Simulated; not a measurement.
# LaPt5, r2SCAN: a self-consistent calculation at fixed positions

Program: an electronic-structure code (development build), plane waves with its own PAW datasets. The cell is a known structure type with other elements put in, at an estimated volume. It was generated, and needn't be a real material.

## Input

Lengths are in Å, energies in eV and positions fractional. Keys for the starting density, mixing and convergence are left out.

```yaml
crystal:
  lattice:
    - [5.494815, 0.0, 0.0]
    - [-2.747407, 4.758654, 0.0]
    - [0.0, 0.0, 4.370177]
  atoms:
    - { symbol: La, position: [0.0, 0.0, 0.0] }
    - { symbol: Pt, position: [0.3333, 0.6667, 0.0] }
    - { symbol: Pt, position: [0.6666, 0.3333, 0.0] }
    - { symbol: Pt, position: [0.5, 0.0, 0.5] }
    - { symbol: Pt, position: [0.5, 0.5, 0.5] }
    - { symbol: Pt, position: [0.0, 0.5, 0.5] }
kpoints:
  mp_grid: { grid: [4, 4, 4], shift: [0.0, 0.0, 0.5] }
magnetization:
  spin_polarized: false
scf:
  occupations: { method: fermi_dirac, width: 0.0314 }
  lower_state_search: "off"
hamiltonian:
  pseudopotentials: { kind: paw }
  xc: r2scan
basis:
  ecutwfc: 500
```

## Result

- Free energy: -68953.7026 eV per cell, -11492.2838 eV per atom (its zero depends on the PAW datasets)
- Energy extrapolated to zero smearing: -68953.7004 eV per cell
- Valence electrons: 101
- k-points at the start of the run: 14
- Spin: not polarised

Electrons near each atom are the smooth valence density's integral over a sphere (radii in Å: La 1.40, Pt 1.40). The spheres may overlap, only waves up to 11 Å⁻¹ are summed, and the values aren't ionic charges.

| Atom | Electrons |
|---|---|
| La 1 | 8.11 |
| Pt 2 | 17.11 |
| Pt 3 | 17.11 |
| Pt 4 | 17.09 |
| Pt 5 | 17.09 |
| Pt 6 | 17.09 |

Long-wave Fourier components of the smooth valence density, as its integral over the cell times exp(-iG·r), in electrons:

| h k l | d, Å | Re | Im |
|---|---|---|---|
| 0 1 0 | 4.759 | -22.2 | 0.00 |
| 1 -1 0 | 4.759 | -22.2 | 0.00 |
| 1 0 0 | 4.759 | -22.2 | 0.00 |
| 0 0 1 | 4.370 | -7.49 | 0.00 |
| 0 1 1 | 3.219 | 4.40 | 0.00 |
| 0 1 -1 | 3.219 | 4.40 | 0.00 |
| 1 -1 1 | 3.219 | 4.40 | 0.00 |
| 1 -1 -1 | 3.219 | 4.40 | 0.00 |
| 1 0 1 | 3.219 | 4.40 | 0.00 |
| 1 0 -1 | 3.219 | 4.40 | 0.00 |
| 1 -2 0 | 2.747 | 13.1 | 0.01 |
| 1 1 0 | 2.747 | 13.1 | 0.01 |
| 2 -1 0 | 2.747 | 13.1 | 0.01 |
| 0 2 0 | 2.379 | 19.0 | 0.00 |

This state isn't known to be the ground state.
